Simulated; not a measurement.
# Ca2Pd6O8, PBE: a self-consistent calculation at fixed positions

Program: an electronic-structure code (development build), plane waves with its own PAW datasets. The cell is a slab in vacuum. It was generated, and needn't be a real material.

## Input

Lengths are in Å, energies in eV and positions fractional. Keys for the starting density, mixing and convergence are left out.

```yaml
crystal:
  lattice:
    - [5.737647, 0.0, 0.0]
    - [-0.002596, -5.736098, 0.0]
    - [0.0, 0.0, 16.739492]
  atoms:
    - { symbol: Ca, position: [0.997687, 0.008818, 0.296697] }
    - { symbol: Ca, position: [0.503791, 0.506637, 0.124043] }
    - { symbol: Pd, position: [0.501795, 0.007226, 0.041437] }
    - { symbol: Pd, position: [0.003518, 0.755945, 0.127062] }
    - { symbol: Pd, position: [0.492006, 0.001998, 0.216122] }
    - { symbol: Pd, position: [0.993936, 0.243236, 0.121137] }
    - { symbol: Pd, position: [0.758745, 0.498422, 0.305768] }
    - { symbol: Pd, position: [0.235197, 0.500449, 0.301333] }
    - { symbol: O, position: [0.245178, 0.243792, 0.045882] }
    - { symbol: O, position: [0.742428, 0.738885, 0.040289] }
    - { symbol: O, position: [0.251865, 0.737721, 0.216648] }
    - { symbol: O, position: [0.742639, 0.247061, 0.215443] }
    - { symbol: O, position: [0.762207, 0.750635, 0.217247] }
    - { symbol: O, position: [0.253897, 0.251365, 0.212685] }
    - { symbol: O, position: [0.739507, 0.253759, 0.041903] }
    - { symbol: O, position: [0.248681, 0.754608, 0.043201] }
kpoints:
  mp_grid: { grid: [3, 3, 1], shift: [0.0, 0.0, 0.0] }
magnetization:
  spin_polarized: false
scf:
  occupations: { method: fermi_dirac }
  lower_state_search: "off"
hamiltonian:
  pseudopotentials: { kind: paw }
  xc: pbe
basis:
  ecutwfc: 420
```

## Result

- Free energy: -50000.7057 eV per cell, -3125.0441 eV per atom (its zero depends on the PAW datasets)
- Energy extrapolated to zero smearing: -50000.4610 eV per cell
- Valence electrons: 176
- k-points at the start of the run: 5
- Spin: not polarised

Electrons near each atom are the smooth valence density's integral over a sphere (radii in Å: Ca 1.40, Pd 1.40, O 0.95). The spheres may overlap, only waves up to 11 Å⁻¹ are summed, and the values aren't ionic charges.

| Atom | Electrons |
|---|---|
| Ca 1 | 8.48 |
| Ca 2 | 8.57 |
| Pd 3 | 17.46 |
| Pd 4 | 17.47 |
| Pd 5 | 17.56 |
| Pd 6 | 17.54 |
| Pd 7 | 17.22 |
| Pd 8 | 17.34 |
| O 9 | 5.56 |
| O 10 | 5.48 |
| O 11 | 5.67 |
| O 12 | 5.63 |
| O 13 | 5.63 |
| O 14 | 5.64 |
| O 15 | 5.56 |
| O 16 | 5.52 |

Long-wave Fourier components of the smooth valence density, as its integral over the cell times exp(-iG·r), in electrons:

| h k l | d, Å | Re | Im |
|---|---|---|---|
| 0 0 1 | 16.739 | 66.7 | -126 |
| 0 0 2 | 8.370 | -35.3 | -53.6 |
| 1 0 0 | 5.738 | 1.88 | 0.00 |
| 0 1 0 | 5.736 | 0.23 | -1.08 |
| 0 0 3 | 5.580 | 9.22 | -2.81 |
| 1 0 1 | 5.428 | -5.78 | -6.77 |
| 1 0 -1 | 5.428 | -4.57 | 6.40 |
| 0 1 1 | 5.426 | 20.8 | 7.03 |
| 0 1 -1 | 5.426 | 21.5 | -8.70 |
| 1 0 2 | 4.732 | -8.48 | -1.42 |
| 1 0 -2 | 4.732 | -6.17 | 4.16 |
| 0 1 2 | 4.732 | 15.9 | -22.6 |
| 0 1 -2 | 4.732 | 16.7 | 20.5 |
| 0 0 4 | 4.185 | 13.7 | -38.8 |

This state isn't known to be the ground state.
